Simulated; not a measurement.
# Ag4Na2, HSE06: a self-consistent calculation at fixed positions

Program: an electronic-structure code (development build), plane waves with its own PAW datasets. The cell is strained, with displaced atoms. It was generated, and needn't be a real material.

## Input

Lengths are in Å, energies in eV and positions fractional. Keys for the starting density, mixing and convergence are left out.

```yaml
crystal:
  lattice:
    - [-0.155003, 3.932471, 3.721277]
    - [4.059953, -0.153646, 3.71992]
    - [4.023216, 3.894377, -0.116909]
  atoms:
    - { symbol: Ag, position: [0.611521, 0.613616, 0.644558] }
    - { symbol: Ag, position: [0.109731, 0.634696, 0.630027] }
    - { symbol: Ag, position: [0.633895, 0.600776, 0.140942] }
    - { symbol: Ag, position: [0.622812, 0.119557, 0.619747] }
    - { symbol: Na, position: [0.994697, 0.000397, 0.005081] }
    - { symbol: Na, position: [0.255714, 0.253157, 0.260522] }
kpoints:
  mp_grid: { grid: [2, 2, 2], shift: [0, 0, 0] }
magnetization:
  spin_polarized: false
scf:
  occupations: { method: fermi_dirac }
hamiltonian:
  pseudopotentials: { kind: paw }
  xc: hse06
basis:
  ecutwfc: 420
```

## Result

The hybrid ran on the mesh above. Its free energy and density were then corrected to a 4×4×4 mesh, by adding the change that a PBE run showed between the two meshes.

- Free energy: -33348.5230 eV per cell, -5558.0872 eV per atom (its zero depends on the PAW datasets)
- Valence electrons: 94
- k-points at the start of the run: 8
- Spin: not polarised

Electrons near each atom are the smooth valence density's integral over a sphere (radii in Å: Ag 1.40, Na 1.40). The spheres may overlap, only waves up to 11 Å⁻¹ are summed, and the values aren't ionic charges.

| Atom | Electrons |
|---|---|
| Ag 1 | 18.15 |
| Ag 2 | 18.11 |
| Ag 3 | 18.12 |
| Ag 4 | 18.12 |
| Na 5 | 8.29 |
| Na 6 | 8.30 |

Long-wave Fourier components of the smooth valence density, as its integral over the cell times exp(-iG·r), in electrons:

| h k l | d, Å | Re | Im |
|---|---|---|---|
| 0 1 0 | 4.635 | -16.2 | 13.1 |
| 1 0 0 | 4.632 | -14.4 | 15.6 |
| 0 0 1 | 4.589 | -14.9 | 14.7 |
| 1 1 1 | 4.405 | -13.0 | -15.0 |
| 0 1 1 | 4.114 | -3.97 | 0.44 |
| 1 0 1 | 3.986 | 1.53 | 0.59 |
| 1 1 0 | 3.776 | 2.47 | 0.89 |
| 1 -1 0 | 2.934 | 13.1 | -3.97 |
| 1 0 -1 | 2.826 | 12.8 | 0.80 |
| 1 1 2 | 2.796 | 12.8 | 1.91 |
| 0 1 -1 | 2.784 | 13.0 | -0.54 |
| 1 2 1 | 2.740 | 12.7 | -2.43 |
| 2 1 1 | 2.700 | 12.7 | -2.91 |
| 1 -1 -1 | 2.501 | 21.8 | 20.9 |

This state isn't known to be the ground state.
